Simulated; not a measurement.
# KNi2In9, a composed functional: a self-consistent calculation at fixed positions

Program: an electronic-structure code (development build), plane waves with its own PAW datasets. The cell is disordered. It was generated, and needn't be a real material.

## Input

Lengths are in Å, energies in eV and positions fractional. Keys for the starting density, mixing and convergence are left out.

```yaml
crystal:
  lattice:
    - [6.075234, -4.420247, 0.128176]
    - [1.370589, 6.479935, 0.325478]
    - [-0.794261, -0.234494, 6.871256]
  atoms:
    - { symbol: K, position: [0.242974, 0.930604, 0.699872] }
    - { symbol: Ni, position: [0.106921, 0.536276, 0.376557] }
    - { symbol: Ni, position: [0.801081, 0.015253, 0.717097] }
    - { symbol: In, position: [0.538118, 0.248774, 0.383744] }
    - { symbol: In, position: [0.543531, 0.954432, 0.072617] }
    - { symbol: In, position: [0.957899, 0.212838, 0.084457] }
    - { symbol: In, position: [0.157192, 0.937935, 0.21416] }
    - { symbol: In, position: [0.792866, 0.548319, 0.106393] }
    - { symbol: In, position: [0.379812, 0.480121, 0.115969] }
    - { symbol: In, position: [0.501413, 0.654878, 0.517072] }
    - { symbol: In, position: [0.165736, 0.388244, 0.738123] }
    - { symbol: In, position: [0.820875, 0.495667, 0.690108] }
kpoints:
  mp_grid: { grid: [3, 3, 3], shift: [0.0, 0.5, 0.0] }
magnetization:
  spin_polarized: false
scf:
  occupations: { method: cold, width: 0.1606 }
  lower_state_search: "off"
hamiltonian:
  pseudopotentials: { kind: paw }
  xc: { exchange: r2scan, correlation: pbe }
basis:
  ecutwfc: 500
```

## Result

- Free energy: -63731.4688 eV per cell, -5310.9557 eV per atom (its zero depends on the PAW datasets)
- Energy extrapolated to zero smearing: -63731.4734 eV per cell
- Valence electrons: 162
- k-points at the start of the run: 14
- Spin: not polarised

Electrons near each atom are the smooth valence density's integral over a sphere (radii in Å: K 1.40, Ni 1.38, In 1.40). The spheres may overlap, only waves up to 11 Å⁻¹ are summed, and the values aren't ionic charges.

| Atom | Electrons |
|---|---|
| K 1 | 7.90 |
| Ni 2 | 17.32 |
| Ni 3 | 17.15 |
| In 4 | 11.53 |
| In 5 | 11.43 |
| In 6 | 11.49 |
| In 7 | 11.44 |
| In 8 | 11.43 |
| In 9 | 11.51 |
| In 10 | 11.41 |
| In 11 | 11.48 |
| In 12 | 11.40 |

Long-wave Fourier components of the smooth valence density, as its integral over the cell times exp(-iG·r), in electrons:

| h k l | d, Å | Re | Im |
|---|---|---|---|
| 0 0 1 | 6.906 | -2.76 | -8.98 |
| 1 0 0 | 6.850 | 8.17 | 0.81 |
| 0 1 0 | 6.054 | -16.7 | -5.54 |
| 1 -1 0 | 5.880 | -12.0 | 17.5 |
| 1 0 -1 | 5.029 | 21.2 | -1.53 |
| 1 0 1 | 4.713 | -15.0 | 15.0 |
| 0 1 -1 | 4.631 | 12.0 | -19.5 |
| 1 -1 -1 | 4.528 | 24.7 | -4.08 |
| 0 1 1 | 4.478 | 14.8 | 5.71 |
| 1 -1 1 | 4.428 | -10.8 | 10.4 |
| 1 1 0 | 3.827 | -1.95 | 2.44 |
| 2 -1 0 | 3.696 | -8.04 | 4.79 |
| 0 0 2 | 3.453 | -18.2 | -29.3 |
| 1 1 -1 | 3.432 | -3.76 | -10.9 |

This state isn't known to be the ground state.
